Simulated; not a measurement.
# Ga4Sc2, revPBE: a self-consistent calculation at fixed positions

Program: an electronic-structure code (development build), plane waves with its own PAW datasets. The cell is strained, with displaced atoms. It was generated, and needn't be a real material.

## Input

Lengths are in Å, energies in eV and positions fractional. Keys for the starting density, mixing and convergence are left out.

```yaml
crystal:
  lattice:
    - [-2.109652, 3.225133, 3.910061]
    - [4.257586, 0.00795, 0.013382]
    - [2.122353, 3.324131, -3.986153]
  atoms:
    - { symbol: Ga, position: [0.181126, 0.184563, 0.859029] }
    - { symbol: Ga, position: [0.622763, 0.250897, 0.329592] }
    - { symbol: Ga, position: [0.84841, 0.801345, 0.177809] }
    - { symbol: Ga, position: [0.393043, 0.789968, 0.669132] }
    - { symbol: Sc, position: [0.85227, 0.572325, 0.732258] }
    - { symbol: Sc, position: [0.197669, 0.346548, 0.3549] }
kpoints:
  mp_grid: { grid: [4, 5, 4], shift: [0.0, 0.0, 0.5] }
magnetization:
  spin_polarized: false
scf:
  occupations: { method: fermi_dirac }
  lower_state_search: "off"
hamiltonian:
  pseudopotentials: { kind: paw }
  xc: revpbe
basis:
  ecutwfc: 420
```

## Result

- Free energy: -19426.8650 eV per cell, -3237.8108 eV per atom (its zero depends on the PAW datasets)
- Energy extrapolated to zero smearing: -19426.8123 eV per cell
- Valence electrons: 74
- k-points at the start of the run: 40
- Spin: not polarised

Electrons near each atom are the smooth valence density's integral over a sphere (radii in Å: Ga 1.40, Sc 1.40). The spheres may overlap, only waves up to 11 Å⁻¹ are summed, and the values aren't ionic charges.

| Atom | Electrons |
|---|---|
| Ga 1 | 12.26 |
| Ga 2 | 12.41 |
| Ga 3 | 12.34 |
| Ga 4 | 12.28 |
| Sc 5 | 9.57 |
| Sc 6 | 9.71 |

Long-wave Fourier components of the smooth valence density, as its integral over the cell times exp(-iG·r), in electrons:

| h k l | d, Å | Re | Im |
|---|---|---|---|
| 0 0 1 | 5.102 | -5.26 | 0.35 |
| 1 0 0 | 4.987 | 2.49 | -1.51 |
| 1 0 -1 | 3.954 | -4.13 | 1.19 |
| 0 1 0 | 3.759 | -1.23 | -2.89 |
| 1 -1 -1 | 3.739 | 17.9 | 3.21 |
| 0 1 1 | 3.576 | -3.56 | 1.01 |
| 1 -1 0 | 3.563 | 7.65 | -5.15 |
| 1 0 1 | 3.274 | 24.3 | 0.92 |
| 0 1 -1 | 2.671 | 12.5 | 1.73 |
| 1 -1 -2 | 2.662 | -1.54 | 0.16 |
| 1 1 0 | 2.643 | -11.6 | -2.23 |
| 2 -1 -1 | 2.623 | -19.8 | 2.35 |
| 0 0 2 | 2.551 | -22.1 | 5.53 |
| 2 0 0 | 2.494 | -11.4 | 3.12 |

This state isn't known to be the ground state.
